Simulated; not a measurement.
# Cs4Hg4F12P, r2SCAN: a self-consistent calculation at fixed positions

Program: an electronic-structure code (development build), plane waves with its own PAW datasets. The cell is a crystal's, with a point defect. It was generated, and needn't be a real material.

## Input

Lengths are in Å, energies in eV and positions fractional. Keys for the starting density, mixing and convergence are left out.

```yaml
crystal:
  lattice:
    - [4.719483, -0.008387, -4.720292]
    - [-0.009406, 9.425989, 0.007368]
    - [4.710325, -0.001019, 4.711135]
  atoms:
    - { symbol: Cs, position: [0.997764, 0.991025, 0.984566] }
    - { symbol: Cs, position: [0.989113, 0.498209, 0.025223] }
    - { symbol: Cs, position: [0.512837, 0.013144, 0.486209] }
    - { symbol: Cs, position: [0.525014, 0.510963, 0.497548] }
    - { symbol: Hg, position: [0.99449, 0.248851, 0.498267] }
    - { symbol: Hg, position: [0.988765, 0.742468, 0.515072] }
    - { symbol: Hg, position: [0.487712, 0.255264, 0.994754] }
    - { symbol: Hg, position: [0.512085, 0.748435, 0.997356] }
    - { symbol: F, position: [0.261171, 0.252711, 0.758023] }
    - { symbol: F, position: [0.2586, 0.751843, 0.74109] }
    - { symbol: F, position: [0.748189, 0.239984, 0.270839] }
    - { symbol: F, position: [0.755446, 0.756755, 0.246544] }
    - { symbol: F, position: [0.988406, 0.993488, 0.498533] }
    - { symbol: F, position: [0.983837, 0.501471, 0.496841] }
    - { symbol: F, position: [0.470683, 0.000149, 0.024932] }
    - { symbol: F, position: [0.510197, 0.510971, 0.998706] }
    - { symbol: F, position: [0.25959, 0.228133, 0.260034] }
    - { symbol: F, position: [0.262725, 0.752728, 0.256865] }
    - { symbol: F, position: [0.773027, 0.237342, 0.773955] }
    - { symbol: F, position: [0.760325, 0.759185, 0.758303] }
    - { symbol: P, position: [0.222102, 0.753948, 0.012154] }
kpoints:
  mp_grid: { grid: [3, 2, 3], shift: [0.0, 0.0, 0.5] }
magnetization:
  spin_polarized: false
scf:
  occupations: { method: gaussian, width: 0.0114 }
  lower_state_search: "off"
hamiltonian:
  pseudopotentials: { kind: paw }
  xc: r2scan
basis:
  ecutwfc: 500
```

## Result

- Free energy: -88532.9523 eV per cell, -4215.8549 eV per atom (its zero depends on the PAW datasets)
- Energy extrapolated to zero smearing: -88532.9516 eV per cell
- Valence electrons: 205
- k-points at the start of the run: 10
- Spin: not polarised

Electrons near each atom are the smooth valence density's integral over a sphere (radii in Å: Cs 1.40, Hg 1.40, F 0.96, P 1.39). The spheres may overlap, only waves up to 11 Å⁻¹ are summed, and the values aren't ionic charges.

| Atom | Electrons |
|---|---|
| Cs 1 | 6.73 |
| Cs 2 | 6.71 |
| Cs 3 | 6.68 |
| Cs 4 | 6.67 |
| Hg 5 | 18.30 |
| Hg 6 | 18.36 |
| Hg 7 | 18.33 |
| Hg 8 | 19.06 |
| F 9 | 6.68 |
| F 10 | 6.77 |
| F 11 | 6.67 |
| F 12 | 6.68 |
| F 13 | 6.66 |
| F 14 | 6.67 |
| F 15 | 6.67 |
| F 16 | 6.69 |
| F 17 | 6.66 |
| F 18 | 6.84 |
| F 19 | 6.66 |
| F 20 | 6.70 |
| P 21 | 6.81 |

Long-wave Fourier components of the smooth valence density, as its integral over the cell times exp(-iG·r), in electrons:

| h k l | d, Å | Re | Im |
|---|---|---|---|
| 0 1 0 | 9.426 | 1.35 | 5.37 |
| 1 0 0 | 6.675 | 0.63 | 0.65 |
| 0 0 1 | 6.662 | 3.91 | -0.28 |
| 1 -1 0 | 5.454 | 0.04 | -2.68 |
| 0 1 -1 | 5.441 | 1.27 | 4.85 |
| 1 1 0 | 5.441 | 0.22 | -1.55 |
| 0 1 1 | 5.440 | -1.30 | 3.14 |
| 1 0 -1 | 4.716 | -67.0 | -9.15 |
| 1 0 1 | 4.715 | -67.5 | -3.59 |
| 0 2 0 | 4.713 | -70.9 | -3.98 |
| 1 -1 1 | 4.220 | 1.03 | 2.15 |
| 1 -1 -1 | 4.220 | 1.41 | -4.28 |
| 1 1 -1 | 4.215 | 4.48 | -3.59 |
| 1 1 1 | 4.213 | -0.89 | 1.19 |

This state isn't known to be the ground state.
